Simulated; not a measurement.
# Se6Sn2Cu4, PBE: a self-consistent calculation at fixed positions

Program: an electronic-structure code (development build), plane waves with its own PAW datasets. The cell is strained, with displaced atoms. It was generated, and needn't be a real material.

## Input

Lengths are in Å, energies in eV and positions fractional. Keys for the starting density, mixing and convergence are left out.

```yaml
crystal:
  lattice:
    - [3.234806, 6.00036, -0.187656]
    - [3.502893, -6.155369, 0.089733]
    - [2.299987, 0.100211, -6.434868]
  atoms:
    - { symbol: Se, position: [0.751562, 0.254589, 0.028297] }
    - { symbol: Se, position: [0.242109, 0.765264, 0.511785] }
    - { symbol: Sn, position: [0.391911, 0.233671, 0.90793] }
    - { symbol: Sn, position: [0.284124, 0.460412, 0.368805] }
    - { symbol: Se, position: [0.058191, 0.878116, 0.045494] }
    - { symbol: Se, position: [0.910719, 0.055459, 0.485645] }
    - { symbol: Cu, position: [0.764511, 0.91673, 0.889457] }
    - { symbol: Cu, position: [0.966085, 0.790483, 0.368574] }
    - { symbol: Cu, position: [0.596106, 0.035511, 0.387933] }
    - { symbol: Cu, position: [0.115948, 0.62263, 0.931098] }
    - { symbol: Se, position: [0.364391, 0.579896, 0.052293] }
    - { symbol: Se, position: [0.615861, 0.430942, 0.449875] }
kpoints:
  mp_grid: { grid: [4, 3, 3], shift: [0.0, 0.0, 0.5] }
magnetization:
  spin_polarized: false
scf:
  occupations: { method: fermi_dirac }
  lower_state_search: "off"
hamiltonian:
  pseudopotentials: { kind: paw }
  xc: pbe
basis:
  ecutwfc: 420
```

## Result

- Free energy: -71360.4720 eV per cell, -5946.7060 eV per atom (its zero depends on the PAW datasets)
- Energy extrapolated to zero smearing: -71360.4293 eV per cell
- Valence electrons: 200
- k-points at the start of the run: 19
- Spin: not polarised

Electrons near each atom are the smooth valence density's integral over a sphere (radii in Å: Se 1.40, Sn 1.40, Cu 1.40). The spheres may overlap, only waves up to 11 Å⁻¹ are summed, and the values aren't ionic charges.

| Atom | Electrons |
|---|---|
| Se 1 | 15.06 |
| Se 2 | 15.47 |
| Sn 3 | 12.42 |
| Sn 4 | 12.84 |
| Se 5 | 15.75 |
| Se 6 | 15.23 |
| Cu 7 | 18.39 |
| Cu 8 | 19.21 |
| Cu 9 | 19.08 |
| Cu 10 | 18.92 |
| Se 11 | 15.79 |
| Se 12 | 15.07 |

Long-wave Fourier components of the smooth valence density, as its integral over the cell times exp(-iG·r), in electrons:

| h k l | d, Å | Re | Im |
|---|---|---|---|
| 0 0 1 | 6.396 | 5.27 | -24.0 |
| 1 -1 0 | 6.068 | -9.05 | 1.97 |
| 0 1 0 | 5.733 | 13.2 | 25.3 |
| 1 0 0 | 5.465 | 12.0 | 2.19 |
| 0 1 1 | 5.086 | -9.28 | 2.82 |
| 1 0 1 | 5.046 | 8.76 | -7.07 |
| 1 -1 1 | 4.510 | -9.96 | 4.77 |
| 1 -1 -1 | 4.301 | 1.23 | 5.12 |
| 0 1 -1 | 3.750 | -13.3 | -1.29 |
| 1 0 -1 | 3.613 | 6.71 | -9.77 |
| 1 -2 0 | 3.499 | 1.17 | 7.42 |
| 1 1 1 | 3.329 | 3.13 | 0.10 |
| 2 -1 0 | 3.318 | 3.50 | -6.29 |
| 1 -2 -1 | 3.291 | 75.0 | -76.6 |

This state isn't known to be the ground state.
